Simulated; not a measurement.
# TlBa2O6Ca, PBE: a self-consistent calculation at fixed positions

Program: an electronic-structure code (development build), plane waves with its own PAW datasets. The cell is a known structure type with other elements put in, at an estimated volume. It was generated, and needn't be a real material.

## Input

Lengths are in Å, energies in eV and positions fractional. Keys for the starting density, mixing and convergence are left out.

```yaml
crystal:
  lattice:
    - [0.0, 6.155627, 0.0]
    - [6.155627, 0.0, 0.0]
    - [3.077813, 3.077813, -4.37182]
  atoms:
    - { symbol: Tl, position: [0.0, 0.0, 0.0] }
    - { symbol: Ba, position: [0.75, 0.25, 0.5] }
    - { symbol: Ba, position: [0.25, 0.75, 0.5] }
    - { symbol: O, position: [0.257, 0.212, 0.0] }
    - { symbol: O, position: [0.212, 0.743, 0.0] }
    - { symbol: O, position: [0.743, 0.788, 0.0] }
    - { symbol: O, position: [0.788, 0.257, 0.0] }
    - { symbol: O, position: [0.231, 0.231, 0.538] }
    - { symbol: O, position: [0.769, 0.769, 0.462] }
    - { symbol: Ca, position: [0.5, 0.5, 0.0] }
kpoints:
  mp_grid: { grid: [4, 4, 4], shift: [0.0, 0.0, 0.5] }
magnetization:
  spin_polarized: false
scf:
  occupations: { method: gaussian, width: 0.084 }
  lower_state_search: "off"
hamiltonian:
  pseudopotentials: { kind: paw }
  xc: pbe
basis:
  ecutwfc: 420
```

## Result

- Free energy: -28565.3217 eV per cell, -2856.5322 eV per atom (its zero depends on the PAW datasets)
- Energy extrapolated to zero smearing: -28565.3135 eV per cell
- Valence electrons: 79
- k-points at the start of the run: 12
- Spin: not polarised

Electrons near each atom are the smooth valence density's integral over a sphere (radii in Å: Tl 1.40, Ba 1.40, O 0.95, Ca 1.40). The spheres may overlap, only waves up to 11 Å⁻¹ are summed, and the values aren't ionic charges.

| Atom | Electrons |
|---|---|
| Tl 1 | 11.99 |
| Ba 2 | 7.32 |
| Ba 3 | 7.32 |
| O 4 | 5.57 |
| O 5 | 5.57 |
| O 6 | 5.57 |
| O 7 | 5.57 |
| O 8 | 5.58 |
| O 9 | 5.58 |
| Ca 10 | 8.63 |

Long-wave Fourier components of the smooth valence density, as its integral over the cell times exp(-iG·r), in electrons:

| h k l | d, Å | Re | Im |
|---|---|---|---|
| 0 1 1 | 5.033 | 5.59 | 0.00 |
| 1 0 0 | 5.033 | 5.59 | 0.00 |
| 1 0 1 | 5.033 | 5.59 | 0.00 |
| 0 1 0 | 5.033 | 5.59 | 0.00 |
| 0 0 1 | 4.372 | 15.9 | 0.00 |
| 1 -1 0 | 4.353 | 15.3 | 0.00 |
| 1 1 1 | 4.353 | 15.3 | 0.00 |
| 1 -1 -1 | 3.085 | 10.7 | 0.00 |
| 1 1 2 | 3.085 | 10.7 | 0.00 |
| 1 -1 1 | 3.085 | 10.7 | 0.00 |
| 1 1 0 | 3.085 | 10.7 | 0.00 |
| 0 2 1 | 3.078 | 11.7 | 0.00 |
| 2 0 1 | 3.078 | 11.7 | 0.00 |
| 0 1 2 | 2.634 | -0.50 | 0.00 |

This state isn't known to be the ground state.
